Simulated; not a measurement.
# Ti2Sb2O6, a composed functional: a self-consistent calculation at fixed positions

Program: an electronic-structure code (development build), plane waves with its own PAW datasets. The cell is a known structure type with other elements put in, at an estimated volume. It was generated, and needn't be a real material.

## Input

Lengths are in Å, energies in eV and positions fractional. Keys for the starting density, mixing and convergence are left out.

```yaml
crystal:
  lattice:
    - [1.933295, -4.518328, 0.0]
    - [1.933295, -1.845555, -4.124227]
    - [4.313284, 4.518328, 0.0]
  atoms:
    - { symbol: Ti, position: [0.712, 0.644, 0.068] }
    - { symbol: Ti, position: [0.288, 0.356, 0.932] }
    - { symbol: Sb, position: [0.322, 0.839, 0.483] }
    - { symbol: Sb, position: [0.678, 0.161, 0.517] }
    - { symbol: O, position: [0.75, 0.77, 0.66] }
    - { symbol: O, position: [0.14, 0.09, 0.66] }
    - { symbol: O, position: [0.43, 0.48, 0.66] }
    - { symbol: O, position: [0.25, 0.23, 0.34] }
    - { symbol: O, position: [0.86, 0.91, 0.34] }
    - { symbol: O, position: [0.57, 0.52, 0.34] }
kpoints:
  mp_grid: { grid: [3, 3, 2], shift: [0, 0, 0] }
magnetization:
  spin_polarized: false
scf:
  occupations: { method: fermi_dirac }
hamiltonian:
  pseudopotentials: { kind: paw }
  xc:
    exchange: hjs_pbesol
    correlation: pbesol
    exx: { coeff: 0.204, omega: 0.16 }
basis:
  ecutwfc: 420
```

## Result

The hybrid ran on the mesh above. Its free energy and density were then corrected to a 5×5×3 mesh, by adding the change that a PBEsol run showed between the two meshes.

- Free energy: -21179.7821 eV per cell, -2117.9782 eV per atom (its zero depends on the PAW datasets)
- Valence electrons: 90
- k-points at the start of the run: 10
- Spin: not polarised

Electrons near each atom are the smooth valence density's integral over a sphere (radii in Å: Ti 1.40, Sb 1.40, O 0.95). The spheres may overlap, only waves up to 11 Å⁻¹ are summed, and the values aren't ionic charges.

| Atom | Electrons |
|---|---|
| Ti 1 | 10.78 |
| Ti 2 | 10.78 |
| Sb 3 | 15.46 |
| Sb 4 | 15.46 |
| O 5 | 5.99 |
| O 6 | 5.99 |
| O 7 | 5.99 |
| O 8 | 5.99 |
| O 9 | 5.99 |
| O 10 | 5.99 |

Long-wave Fourier components of the smooth valence density, as its integral over the cell times exp(-iG·r), in electrons:

| h k l | d, Å | Re | Im |
|---|---|---|---|
| 0 0 1 | 5.565 | -23.7 | 0.00 |
| 0 1 0 | 4.124 | 0.08 | 0.00 |
| 1 0 -1 | 4.124 | 0.08 | 0.00 |
| 1 1 0 | 4.124 | 0.08 | 0.00 |
| 0 1 1 | 3.792 | -15.7 | 0.00 |
| 1 0 0 | 3.792 | -15.7 | 0.00 |
| 1 1 -1 | 3.792 | -15.7 | 0.00 |
| 0 1 -1 | 2.980 | -21.1 | 0.00 |
| 1 0 -2 | 2.980 | -21.1 | 0.00 |
| 1 1 1 | 2.980 | -21.1 | 0.00 |
| 0 0 2 | 2.783 | 14.9 | 0.00 |
| 1 1 -2 | 2.627 | 10.3 | 0.00 |
| 0 1 2 | 2.627 | 10.3 | 0.00 |
| 1 0 1 | 2.627 | 10.3 | 0.00 |

This state isn't known to be the ground state.
